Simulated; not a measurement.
# VO2Li, HSE06: a self-consistent calculation at fixed positions

Program: an electronic-structure code (development build), plane waves with its own PAW datasets. The cell is strained, with displaced atoms. It was generated, and needn't be a real material.

## Input

Lengths are in Å, energies in eV and positions fractional. Keys for the starting density, mixing and convergence are left out.

```yaml
crystal:
  lattice:
    - [2.874662, -0.043222, -0.000649]
    - [-1.474762, 2.459014, 0.013608]
    - [-1.450935, 0.860701, 4.80276]
  atoms:
    - { symbol: V, position: [0.496342, 0.512742, 0.493392] }
    - { symbol: O, position: [0.214484, 0.75926, 0.729991] }
    - { symbol: O, position: [0.71562, 0.22302, 0.322054] }
    - { symbol: Li, position: [0.000305, 0.079077, 0.993714] }
kpoints:
  mp_grid: { grid: [5, 5, 2], shift: [0, 0, 0] }
magnetization:
  spin_polarized: false
scf:
  occupations: { method: fermi_dirac }
hamiltonian:
  pseudopotentials: { kind: paw }
  xc: hse06
basis:
  ecutwfc: 420
```

## Result

The hybrid ran on the mesh above. Its free energy and density were then corrected to a 7×7×4 mesh, by adding the change that a PBE run showed between the two meshes.

- Free energy: -4252.9295 eV per cell, -1063.2324 eV per atom (its zero depends on the PAW datasets)
- Valence electrons: 28
- k-points at the start of the run: 26
- Spin: not polarised

Electrons near each atom are the smooth valence density's integral over a sphere (radii in Å: V 1.40, O 0.95, Li 1.40). The spheres may overlap, only waves up to 11 Å⁻¹ are summed, and the values aren't ionic charges.

| Atom | Electrons |
|---|---|
| V 1 | 14.04 |
| O 2 | 5.85 |
| O 3 | 5.97 |
| Li 4 | 3.35 |

Long-wave Fourier components of the smooth valence density, as its integral over the cell times exp(-iG·r), in electrons:

| h k l | d, Å | Re | Im |
|---|---|---|---|
| 0 0 1 | 4.798 | -11.2 | 0.22 |
| 1 -1 -1 | 2.474 | -4.45 | 0.77 |
| 1 0 0 | 2.411 | -5.29 | -0.19 |
| 0 0 2 | 2.399 | 2.41 | 2.78 |
| 0 1 0 | 2.398 | -4.64 | -0.18 |
| 1 -1 0 | 2.365 | 0.92 | 0.29 |
| 0 1 1 | 2.316 | 1.01 | -0.18 |
| 1 0 -1 | 2.310 | 1.85 | -2.88 |
| 1 -1 -2 | 2.064 | 12.5 | 3.44 |
| 1 0 1 | 2.026 | 13.1 | 0.76 |
| 0 1 -1 | 2.007 | 12.4 | -0.22 |
| 1 -1 1 | 1.886 | -1.74 | 0.03 |
| 0 1 2 | 1.870 | -1.49 | -1.25 |
| 1 0 -2 | 1.858 | -1.15 | 1.75 |

This state isn't known to be the ground state.
